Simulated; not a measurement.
# N2, a composed functional: a self-consistent calculation at fixed positions

Program: an electronic-structure code (development build), plane waves with its own PAW datasets. The system is an isolated atom, molecule or cluster in a periodic box.

## Input

Lengths are in Å, energies in eV and positions fractional. Keys for the starting density, mixing and convergence are left out.

```yaml
crystal:
  lattice:
    - [11.187436, 0.0, 0.0]
    - [0.0, 12.004945, 0.0]
    - [0.0, 0.0, 12.227777]
  atoms:
    - { symbol: "N", position: [0.762393, 0.717612, 0.278231] }
    - { symbol: "N", position: [0.880418, 0.757942, 0.347596] }
kpoints:
  mp_grid: { grid: [1, 1, 1], shift: [0.0, 0.0, 0.0] }
magnetization:
  spin_polarized: false
scf:
  occupations: { method: fermi_dirac }
  lower_state_search: "off"
hamiltonian:
  pseudopotentials: { kind: paw }
  xc: { exchange: { slater: 0.62, rpw86: 0.38 }, correlation: pbe }
basis:
  ecutwfc: 420
```

## Result

- Free energy: -743.1883 eV per cell, -371.5942 eV per atom (its zero depends on the PAW datasets)
- Energy extrapolated to zero smearing: -743.1883 eV per cell
- Valence electrons: 10
- k-points at the start of the run: 1
- Spin: not polarised

Electrons near each atom are the smooth valence density's integral over a sphere (radii in Å: N 1.02). The spheres may overlap, only waves up to 11 Å⁻¹ are summed, and the values aren't ionic charges.

| Atom | Electrons |
|---|---|
| N 1 | 4.21 |
| N 2 | 4.21 |

Long-wave Fourier components of the smooth valence density, as its integral over the cell times exp(-iG·r), in electrons:

| h k l | d, Å | Re | Im |
|---|---|---|---|
| 0 0 1 | 12.228 | -3.64 | -8.74 |
| 0 1 0 | 12.005 | -0.74 | 9.57 |
| 1 0 0 | 11.187 | 3.90 | 8.09 |
| 0 1 1 | 8.566 | 8.40 | -2.77 |
| 0 1 -1 | 8.566 | -8.33 | -4.25 |
| 1 0 1 | 8.254 | 5.17 | -5.82 |
| 1 0 -1 | 8.254 | -9.22 | 0.49 |
| 1 1 0 | 8.184 | -7.65 | 2.98 |
| 1 -1 0 | 8.184 | 7.84 | -4.55 |
| 1 1 1 | 6.801 | 4.76 | 4.93 |
| 1 1 -1 | 6.801 | 0.20 | -8.71 |
| 1 -1 1 | 6.801 | -6.46 | -4.91 |
| 1 -1 -1 | 6.801 | 1.18 | 8.98 |
| 0 0 2 | 6.114 | -5.65 | 5.71 |

This state isn't known to be the ground state.
